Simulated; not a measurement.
# La2O2I2, HSE06: a self-consistent calculation at fixed positions

Program: an electronic-structure code (development build), plane waves with its own PAW datasets. The cell is a known structure type with other elements put in, at an estimated volume, with no exact symmetry. It was generated, and needn't be a real material.

## Input

Lengths are in Å, energies in eV and positions fractional. Keys for the starting density, mixing and convergence are left out.

```yaml
crystal:
  lattice:
    - [4.02210074, 0.00449785, 0.00161797]
    - [0.00449785, 4.0344886, 0.01207745]
    - [0.00372285, 0.02778441, 9.33139789]
  atoms:
    - { symbol: La, position: [0.993235, 0.468078, 0.094287] }
    - { symbol: La, position: [0.484749, 0.014502, 0.87535] }
    - { symbol: O, position: [0.018616, 0.991743, 0.001059] }
    - { symbol: O, position: [0.480923, 0.485551, 0.007007] }
    - { symbol: I, position: [0.950287, 0.499247, 0.672997] }
    - { symbol: I, position: [0.52325, 0.996794, 0.304603] }
kpoints:
  mp_grid: { grid: [3, 3, 1], shift: [0, 0, 0] }
magnetization:
  spin_polarized: false
scf:
  occupations: { method: gaussian, width: 0.0479 }
hamiltonian:
  pseudopotentials: { kind: paw }
  xc: hse06
basis:
  ecutwfc: 420
```

## Result

The hybrid ran on the mesh above. Its free energy and density were then corrected to a 5×5×2 mesh, by adding the change that a PBE run showed between the two meshes.

- Free energy: -28689.4918 eV per cell, -4781.5820 eV per atom (its zero depends on the PAW datasets)
- Valence electrons: 68
- k-points at the start of the run: 5
- Spin: not polarised

Electrons near each atom are the smooth valence density's integral over a sphere (radii in Å: La 1.40, O 0.95, I 1.40). The spheres may overlap, only waves up to 11 Å⁻¹ are summed, and the values aren't ionic charges.

| Atom | Electrons |
|---|---|
| La 1 | 8.61 |
| La 2 | 8.33 |
| O 3 | 5.88 |
| O 4 | 5.88 |
| I 5 | 15.17 |
| I 6 | 15.19 |

Long-wave Fourier components of the smooth valence density, as the integral over the cell of the density times exp(-iG·r), in electrons:

| h k l | d, Å | Re | Im |
|---|---|---|---|
| 0 0 1 | 9.331 | 13.7 | 0.09 |
| 0 0 2 | 4.666 | -4.52 | -2.58 |
| 0 1 0 | 4.034 | 0.08 | -1.77 |
| 1 0 0 | 4.022 | -0.42 | 4.13 |
| 0 1 1 | 3.711 | 0.89 | -16.4 |
| 0 1 -1 | 3.695 | 0.90 | 13.3 |
| 1 0 1 | 3.695 | -1.70 | 10.9 |
| 1 0 -1 | 3.692 | 0.59 | -18.1 |
| 0 0 3 | 3.110 | 24.7 | 2.19 |
| 0 1 2 | 3.061 | -4.22 | 22.7 |
| 1 0 2 | 3.048 | 6.04 | -26.2 |
| 1 0 -2 | 3.045 | 1.71 | 18.1 |
| 0 1 -2 | 3.043 | -2.99 | -23.8 |
| 1 1 0 | 2.852 | -17.2 | -2.07 |

This state isn't known to be the ground state.
